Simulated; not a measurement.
# Pd2B2Zr, PBE0: a self-consistent calculation at fixed positions

Program: an electronic-structure code (development build), plane waves with its own PAW datasets. The cell is a known structure type with other elements put in, then strained and with its atoms displaced. It was generated, and needn't be a real material.

## Input

Lengths are in Å, energies in eV and positions fractional. Keys for the starting density, mixing and convergence are left out.

```yaml
crystal:
  lattice:
    - [0.06681, 3.684925, 0.002574]
    - [3.753253, 0.06681, -0.060778]
    - [1.98203, 1.872818, -4.311394]
  atoms:
    - { symbol: Pd, position: [0.694114, 0.305388, 0.455556], spin: 1.0 }
    - { symbol: Pd, position: [0.170236, 0.663866, 0.517666], spin: 1.0 }
    - { symbol: B, position: [0.403726, 0.412744, 0.212136], spin: 0.0 }
    - { symbol: B, position: [0.677493, 0.58938, 0.76068], spin: 0.0 }
    - { symbol: Zr, position: [0.993567, 0.052829, 0.017098], spin: 0.0 }
kpoints:
  mp_grid: { grid: [5, 5, 4], shift: [0, 0, 0] }
magnetization:
  spin_polarized: true
scf:
  occupations: { method: gaussian, width: 0.0302 }
hamiltonian:
  pseudopotentials: { kind: paw }
  xc: pbe0
basis:
  ecutwfc: 420
```

## Result

- Free energy: -18445.1591 eV per cell, -3689.0318 eV per atom (its zero depends on the PAW datasets)
- Energy extrapolated to zero smearing: -18445.1591 eV per cell
- Valence electrons: 54
- k-points at the start of the run: 51
- Spin: collinear, with every site's spin moment under 0.01 μB

Electrons near each atom are the smooth valence density's integral over a sphere (radii in Å: Pd 1.40, B 1.15, Zr 1.40). The spheres may overlap, only waves up to 11 Å⁻¹ are summed, and the values aren't ionic charges.

| Atom | Electrons |
|---|---|
| Pd 1 | 18.32 |
| Pd 2 | 18.50 |
| B 3 | 3.31 |
| B 4 | 3.52 |
| Zr 5 | 10.18 |

Long-wave Fourier components of the smooth valence density, as its integral over the cell times exp(-iG·r), in electrons:

| h k l | d, Å | Re | Im |
|---|---|---|---|
| 0 0 1 | 4.281 | -19.3 | -3.21 |
| 0 1 1 | 3.477 | 10.3 | -1.96 |
| 0 1 0 | 3.394 | -7.42 | -3.29 |
| 1 0 0 | 3.386 | 6.38 | 1.63 |
| 1 0 1 | 3.381 | 6.61 | 1.52 |
| 1 1 1 | 2.676 | -9.52 | -13.8 |
| 1 -1 0 | 2.582 | -11.6 | -4.97 |
| 0 1 2 | 2.308 | 3.61 | -2.21 |
| 1 1 2 | 2.292 | 17.3 | 9.34 |
| 1 0 -1 | 2.258 | 0.27 | -1.37 |
| 1 0 2 | 2.253 | -0.17 | -3.83 |
| 1 1 0 | 2.247 | 16.9 | 6.42 |
| 0 1 -1 | 2.236 | 14.6 | -0.79 |
| 1 -1 -1 | 2.235 | 19.7 | 6.08 |

This state isn't known to be the ground state.
